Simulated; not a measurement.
# B2Co3Hf, r2SCAN: a self-consistent calculation at fixed positions

Program: an electronic-structure code (development build), plane waves with its own PAW datasets. The cell is strained, with displaced atoms. It was generated, and needn't be a real material.

## Input

Lengths are in Å, energies in eV and positions fractional. Keys for the starting density, mixing and convergence are left out.

```yaml
crystal:
  lattice:
    - [2.35685, 4.07051, -0.032581]
    - [-2.358796, 4.071633, 0.013867]
    - [-0.029135, -0.006777, 2.929287]
  atoms:
    - { symbol: B, position: [0.337322, 0.334411, 0.978749] }
    - { symbol: B, position: [0.681174, 0.665692, 0.015795] }
    - { symbol: Co, position: [0.498885, 0.488275, 0.533509] }
    - { symbol: Co, position: [0.523941, 0.986062, 0.467538] }
    - { symbol: Co, position: [3.3e-05, 0.511912, 0.528341] }
    - { symbol: Hf, position: [0.005161, 0.999884, 0.01109] }
kpoints:
  mp_grid: { grid: [5, 5, 6], shift: [0.0, 0.5, 0.0] }
magnetization:
  spin_polarized: false
scf:
  occupations: { method: fermi_dirac }
  lower_state_search: "off"
hamiltonian:
  pseudopotentials: { kind: paw }
  xc: r2scan
basis:
  ecutwfc: 500
```

## Result

- Free energy: -31443.0290 eV per cell, -5240.5048 eV per atom (its zero depends on the PAW datasets)
- Energy extrapolated to zero smearing: -31442.9934 eV per cell
- Valence electrons: 83
- k-points at the start of the run: 76
- Spin: not polarised

Electrons near each atom are the smooth valence density's integral over a sphere (radii in Å: B 1.15, Co 1.39, Hf 1.40). The spheres may overlap, only waves up to 11 Å⁻¹ are summed, and the values aren't ionic charges.

| Atom | Electrons |
|---|---|
| B 1 | 3.52 |
| B 2 | 3.49 |
| Co 3 | 17.99 |
| Co 4 | 18.01 |
| Co 5 | 18.08 |
| Hf 6 | 24.18 |

Long-wave Fourier components of the smooth valence density, as its integral over the cell times exp(-iG·r), in electrons:

| h k l | d, Å | Re | Im |
|---|---|---|---|
| 0 1 0 | 4.081 | 4.20 | 1.30 |
| 1 0 0 | 4.079 | 4.46 | 1.50 |
| 1 1 0 | 4.071 | 4.12 | 2.63 |
| 0 0 1 | 2.929 | -17.0 | 1.18 |
| 1 0 -1 | 2.401 | 23.8 | -2.81 |
| 0 1 1 | 2.396 | 24.9 | -8.55 |
| 1 1 -1 | 2.383 | 24.8 | -4.36 |
| 1 1 1 | 2.372 | 23.8 | -1.18 |
| 0 1 -1 | 2.363 | 23.8 | 6.58 |
| 1 0 1 | 2.357 | 24.5 | -1.11 |
| 1 -1 0 | 2.357 | 5.44 | 0.47 |
| 1 2 0 | 2.353 | 5.12 | -4.16 |
| 2 1 0 | 2.352 | 4.89 | -3.59 |
| 0 2 0 | 2.041 | 40.6 | 1.73 |

This state isn't known to be the ground state.
